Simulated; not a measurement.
# SrSeHGa, r2SCAN: a self-consistent calculation at fixed positions

Program: an electronic-structure code (development build), plane waves with its own PAW datasets. The cell is a known structure type with other elements put in, then strained and with its atoms displaced. It was generated, and needn't be a real material.

## Input

Lengths are in Å, energies in eV and positions fractional. Keys for the starting density, mixing and convergence are left out.

```yaml
crystal:
  lattice:
    - [4.583135, -0.002162, -0.050885]
    - [-2.29344, 3.890313, -0.008255]
    - [-0.058925, -0.045059, 5.230053]
  atoms:
    - { symbol: Sr, position: [0.996152, 0.011836, 0.984338] }
    - { symbol: Se, position: [0.330863, 0.721099, 0.475582] }
    - { symbol: H, position: [0.691063, 0.326603, 0.938898] }
    - { symbol: Ga, position: [0.675012, 0.3192, 0.630079] }
kpoints:
  mp_grid: { grid: [5, 5, 4], shift: [0.0, 0.0, 0.0] }
magnetization:
  spin_polarized: false
scf:
  occupations: { method: fermi_dirac, width: 0.01 }
  lower_state_search: "off"
hamiltonian:
  pseudopotentials: { kind: paw }
  xc: r2scan
basis:
  ecutwfc: 500
```

## Result

- Free energy: -12841.1259 eV per cell, -3210.2815 eV per atom (its zero depends on the PAW datasets)
- Energy extrapolated to zero smearing: -12841.1254 eV per cell
- Valence electrons: 40
- k-points at the start of the run: 51
- Spin: not polarised

Electrons near each atom are the smooth valence density's integral over a sphere (radii in Å: Sr 1.40, Se 1.40, H 0.66, Ga 1.40). The spheres may overlap, only waves up to 11 Å⁻¹ are summed, and the values aren't ionic charges.

| Atom | Electrons |
|---|---|
| Sr 1 | 7.99 |
| Se 2 | 14.97 |
| H 3 | 0.70 |
| Ga 4 | 12.15 |

Long-wave Fourier components of the smooth valence density, as its integral over the cell times exp(-iG·r), in electrons:

| h k l | d, Å | Re | Im |
|---|---|---|---|
| 0 0 1 | 5.229 | -13.6 | 7.13 |
| 1 -1 0 | 3.950 | -10.7 | -0.18 |
| 1 0 0 | 3.946 | -5.18 | -0.86 |
| 0 1 0 | 3.889 | -1.11 | 1.86 |
| 1 0 -1 | 3.193 | 20.9 | 6.71 |
| 1 -1 -1 | 3.168 | 10.3 | 0.43 |
| 0 1 -1 | 3.147 | 1.09 | -3.91 |
| 1 -1 1 | 3.136 | 23.3 | -4.61 |
| 1 0 1 | 3.108 | 4.97 | 2.91 |
| 0 1 1 | 3.095 | 17.1 | -8.31 |
| 0 0 2 | 2.614 | 13.1 | -4.22 |
| 2 -1 0 | 2.291 | 19.4 | 1.92 |
| 1 -2 0 | 2.258 | 17.6 | 4.29 |
| 1 1 0 | 2.255 | 19.5 | -2.77 |

This state isn't known to be the ground state.
